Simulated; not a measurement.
# H8Sn8Ga8Ca8Cd, PBE: a self-consistent calculation at fixed positions

Program: an electronic-structure code (development build), plane waves with its own PAW datasets. The cell is a crystal's, with a point defect. It was generated, and needn't be a real material. It carries a charge of -1 e.

## Input

Lengths are in Å, energies in eV and positions fractional. Keys for the starting density, mixing and convergence are left out.

```yaml
crystal:
  lattice:
    - [6.840433, 3.909404, -5.149416]
    - [-4.557929, 7.815925, 5.150336]
    - [6.836647, 3.910935, 5.145573]
  atoms:
    - { symbol: H, position: [0.946646, 0.489351, 0.399184] }
    - { symbol: H, position: [0.448292, 0.495583, 0.888023] }
    - { symbol: H, position: [0.171887, 0.998892, 0.163087] }
    - { symbol: H, position: [0.677584, 0.000612, 0.653643] }
    - { symbol: H, position: [0.567543, 0.25498, 0.283014] }
    - { symbol: H, position: [0.072445, 0.252982, 0.769455] }
    - { symbol: H, position: [0.816442, 0.755546, 0.024257] }
    - { symbol: H, position: [0.310512, 0.746132, 0.546074] }
    - { symbol: Sn, position: [0.973719, 0.241783, 0.200858] }
    - { symbol: Sn, position: [0.484853, 0.249087, 0.688865] }
    - { symbol: Sn, position: [0.74165, 0.763647, 0.412992] }
    - { symbol: Sn, position: [0.240529, 0.756563, 0.933461] }
    - { symbol: Sn, position: [0.598576, 0.999347, 0.044929] }
    - { symbol: Sn, position: [0.126232, 0.00492, 0.532475] }
    - { symbol: Sn, position: [0.358855, 0.486819, 0.299046] }
    - { symbol: Sn, position: [0.838947, 0.488204, 0.836428] }
    - { symbol: Ga, position: [0.119962, 0.502616, 0.213678] }
    - { symbol: Ga, position: [0.603477, 0.488572, 0.72838] }
    - { symbol: Ga, position: [0.837972, 0.988746, 0.474503] }
    - { symbol: Ga, position: [0.361577, 0.991826, 0.984684] }
    - { symbol: Ga, position: [0.724896, 0.247628, 0.100068] }
    - { symbol: Ga, position: [0.239361, 0.260557, 0.613947] }
    - { symbol: Ga, position: [0.478911, 0.740336, 0.351389] }
    - { symbol: Ga, position: [0.997538, 0.754414, 0.839816] }
    - { symbol: Ca, position: [0.007551, 0.015126, 0.995112] }
    - { symbol: Ca, position: [0.505045, 0.007761, 0.517435] }
    - { symbol: Ca, position: [0.745724, 0.501469, 0.252217] }
    - { symbol: Ca, position: [0.251952, 0.512113, 0.75879] }
    - { symbol: Ca, position: [0.139672, 0.748958, 0.355827] }
    - { symbol: Ca, position: [0.624859, 0.732457, 0.866364] }
    - { symbol: Ca, position: [0.380129, 0.250055, 0.116695] }
    - { symbol: Ca, position: [0.866286, 0.256129, 0.643746] }
    - { symbol: Cd, position: [0.189471, 0.92703, 0.786783] }
kpoints:
  mp_grid: { grid: [3, 2, 3], shift: [0.5, 0.5, 0.0] }
magnetization:
  spin_polarized: false
scf:
  occupations: { method: gaussian, width: 0.171 }
  lower_state_search: "off"
hamiltonian:
  pseudopotentials: { kind: paw }
  xc: pbe
total_charge: -1
basis:
  ecutwfc: 420
```

## Result

- Free energy: -101367.5343 eV per cell, -3071.7435 eV per atom (its zero depends on the PAW datasets)
- Energy extrapolated to zero smearing: -101367.4697 eV per cell
- Valence electrons: 325
- k-points at the start of the run: 9
- Spin: not polarised

Electrons near each atom are the smooth valence density's integral over a sphere (radii in Å: H 0.66, Sn 1.40, Ga 1.40, Ca 1.40, Cd 1.40). The spheres may overlap, only waves up to 11 Å⁻¹ are summed, and the values aren't ionic charges.

| Atom | Electrons |
|---|---|
| H 1 | 0.64 |
| H 2 | 0.68 |
| H 3 | 0.60 |
| H 4 | 0.63 |
| H 5 | 0.63 |
| H 6 | 0.67 |
| H 7 | 0.61 |
| H 8 | 0.61 |
| Sn 9 | 12.30 |
| Sn 10 | 12.34 |
| Sn 11 | 12.31 |
| Sn 12 | 12.67 |
| Sn 13 | 12.32 |
| Sn 14 | 12.28 |
| Sn 15 | 12.29 |
| Sn 16 | 12.34 |
| Ga 17 | 12.06 |
| Ga 18 | 12.12 |
| Ga 19 | 12.10 |
| Ga 20 | 12.15 |
| Ga 21 | 12.06 |
| Ga 22 | 12.13 |
| Ga 23 | 11.94 |
| Ga 24 | 13.03 |
| Ca 25 | 8.47 |
| Ca 26 | 8.46 |
| Ca 27 | 8.31 |
| Ca 28 | 8.34 |
| Ca 29 | 8.36 |
| Ca 30 | 8.34 |
| Ca 31 | 8.39 |
| Ca 32 | 8.32 |
| Cd 33 | 19.90 |

Long-wave Fourier components of the smooth valence density, as the integral over the cell of the density times exp(-iG·r), in electrons:

| h k l | d, Å | Re | Im |
|---|---|---|---|
| 0 1 0 | 9.046 | 17.0 | 6.09 |
| 1 0 1 | 7.877 | 17.3 | -2.15 |
| 1 -1 0 | 7.797 | -3.94 | -20.2 |
| 0 0 1 | 7.791 | 9.55 | 16.9 |
| 0 1 1 | 7.767 | -4.53 | 16.6 |
| 1 0 0 | 7.766 | -0.60 | -18.8 |
| 1 -1 1 | 5.965 | 15.2 | -11.4 |
| 1 1 1 | 5.916 | 17.3 | 6.24 |
| 1 -1 -1 | 5.147 | -101 | -33.5 |
| 1 -2 0 | 4.953 | -9.75 | -14.1 |
| 0 1 -1 | 4.950 | 4.87 | -12.5 |
| 0 2 1 | 4.931 | -10.9 | 8.30 |
| 1 1 0 | 4.930 | 17.5 | -9.50 |
| 2 -1 1 | 4.538 | 10.7 | -14.3 |

This state isn't known to be the ground state.
